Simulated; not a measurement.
# Se4Sb2Tl2, r2SCAN with spin-orbit coupling: a self-consistent calculation at fixed positions

Program: an electronic-structure code (development build), plane waves with its own PAW datasets. The cell matches entry 1530590 of the Crystallography Open Database, at 1.024 times its volume per atom.

## Input

Lengths are in Å, energies in eV and positions fractional. Keys for the starting density, mixing and convergence are left out.

```yaml
crystal:
  lattice:
    - [4.212628, 0.0, 0.0]
    - [0.0, 4.535126, 0.0]
    - [0.0, 0.0, 12.093669]
  atoms:
    - { symbol: Se, position: [0.0, 0.5, 0.272] }
    - { symbol: Se, position: [0.5, 0.5, 0.772] }
    - { symbol: Se, position: [0.0, 0.5, 0.728] }
    - { symbol: Se, position: [0.5, 0.5, 0.228] }
    - { symbol: Sb, position: [0.0, 0.0, 0.0] }
    - { symbol: Sb, position: [0.5, 0.0, 0.5] }
    - { symbol: Tl, position: [0.5, 0.5, 0.0] }
    - { symbol: Tl, position: [0.0, 0.5, 0.5] }
kpoints:
  mp_grid: { grid: [4, 4, 2], shift: [0.5, 0.5, 0.0] }
magnetization:
  noncollinear: true
  spin_orbit: true
scf:
  occupations: { method: fermi_dirac }
hamiltonian:
  pseudopotentials: { kind: paw_fr }
  xc: r2scan
basis:
  ecutwfc: 500
```

## Result

- Free energy: -57721.2723 eV per cell, -7215.1590 eV per atom (its zero depends on the PAW datasets)
- Energy extrapolated to zero smearing: -57721.1624 eV per cell
- Valence electrons: 120
- k-points at the start of the run: 8
- Spin: spinor wavefunctions, with every site's spin moment under 0.01 μB

Electrons near each atom are the smooth valence density's integral over a sphere (radii in Å: Se 1.40, Sb 1.40, Tl 1.40). The spheres may overlap, only waves up to 11 Å⁻¹ are summed, and the values aren't ionic charges.

| Atom | Electrons |
|---|---|
| Se 1 | 15.43 |
| Se 2 | 15.43 |
| Se 3 | 15.43 |
| Se 4 | 15.43 |
| Sb 5 | 12.95 |
| Sb 6 | 12.95 |
| Tl 7 | 11.33 |
| Tl 8 | 11.33 |

Long-wave Fourier components of the smooth valence density, as the integral over the cell of the density times exp(-iG·r), in electrons:

| h k l | d, Å | Re | Im |
|---|---|---|---|
| 0 0 2 | 6.047 | -7.69 | 0.00 |
| 0 1 0 | 4.535 | -48.8 | 0.00 |
| 1 0 1 | 3.978 | -3.05 | 0.00 |
| 1 0 -1 | 3.978 | -3.05 | 0.00 |
| 0 1 2 | 3.628 | 50.2 | 0.00 |
| 0 1 -2 | 3.628 | 50.2 | 0.00 |
| 0 0 4 | 3.023 | 68.8 | 0.00 |
| 1 1 1 | 2.991 | 37.4 | 0.00 |
| 1 1 -1 | 2.991 | 37.4 | 0.00 |
| 1 -1 1 | 2.991 | 37.4 | 0.00 |
| 1 -1 -1 | 2.991 | 37.4 | 0.00 |
| 1 0 3 | 2.913 | 21.1 | 0.00 |
| 1 0 -3 | 2.913 | 21.1 | 0.00 |
| 0 1 4 | 2.516 | -28.6 | 0.00 |

A later search on this cell and these settings reached a state 16 meV per atom lower, so the state above isn't the ground state.
